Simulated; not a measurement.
# F2Br6, r2SCAN: a self-consistent calculation at fixed positions

Program: an electronic-structure code (development build), plane waves with its own PAW datasets. The cell is a known structure type with other elements put in, at an estimated volume, with no exact symmetry. It was generated, and needn't be a real material.

## Input

Lengths are in Å, energies in eV and positions fractional. Keys for the starting density, mixing and convergence are left out.

```yaml
crystal:
  lattice:
    - [3.7301451, 6.36073371, -0.09216859]
    - [-3.68911572, 6.33704545, -0.18391581]
    - [0.05078099, -0.08822531, 4.07273029]
  atoms:
    - { symbol: F, position: [0.320472, 0.32734, 0.219448] }
    - { symbol: F, position: [0.666778, 0.662188, 0.722511] }
    - { symbol: Br, position: [0.3661, 0.891646, 0.256316] }
    - { symbol: Br, position: [0.076708, 0.289811, 0.710293] }
    - { symbol: Br, position: [0.729943, 0.354459, 0.26376] }
    - { symbol: Br, position: [0.622331, 0.119531, 0.760323] }
    - { symbol: Br, position: [0.912643, 0.677245, 0.260186] }
    - { symbol: Br, position: [0.275791, 0.613313, 0.757124] }
kpoints:
  mp_grid: { grid: [3, 3, 5], shift: [0.5, 0.5, 0.5] }
magnetization:
  spin_polarized: false
scf:
  occupations: { method: fermi_dirac, width: 0.0439 }
  lower_state_search: "off"
hamiltonian:
  pseudopotentials: { kind: paw }
  xc: r2scan
basis:
  ecutwfc: 500
```

## Result

- Free energy: -18366.9277 eV per cell, -2295.8660 eV per atom (its zero depends on the PAW datasets)
- Energy extrapolated to zero smearing: -18366.8855 eV per cell
- Valence electrons: 56
- k-points at the start of the run: 23
- Spin: not polarised

Electrons near each atom are the smooth valence density's integral over a sphere (radii in Å: F 0.96, Br 1.40). The spheres may overlap, only waves up to 11 Å⁻¹ are summed, and the values aren't ionic charges.

| Atom | Electrons |
|---|---|
| F 1 | 6.54 |
| F 2 | 6.54 |
| Br 3 | 5.69 |
| Br 4 | 5.69 |
| Br 5 | 5.70 |
| Br 6 | 5.71 |
| Br 7 | 5.68 |
| Br 8 | 5.68 |

Long-wave Fourier components of the smooth valence density, as its integral over the cell times exp(-iG·r), in electrons:

| h k l | d, Å | Re | Im |
|---|---|---|---|
| 1 0 0 | 6.424 | -5.85 | -0.20 |
| 0 1 0 | 6.383 | -9.68 | -1.67 |
| 1 1 0 | 6.344 | -7.11 | -0.93 |
| 0 0 1 | 4.069 | -1.22 | -0.09 |
| 1 -1 0 | 3.709 | 1.16 | 0.05 |
| 2 1 0 | 3.686 | 2.87 | 0.12 |
| 1 2 0 | 3.663 | 6.91 | -0.85 |
| 0 1 -1 | 3.501 | 4.55 | -0.78 |
| 1 1 -1 | 3.495 | -2.71 | 1.81 |
| 1 0 -1 | 3.438 | 4.16 | -1.05 |
| 1 0 1 | 3.437 | -6.01 | -2.45 |
| 0 1 1 | 3.365 | -3.81 | -1.45 |
| 1 1 1 | 3.359 | 3.63 | 3.80 |
| 2 0 0 | 3.212 | -9.33 | -0.09 |

This state isn't known to be the ground state.
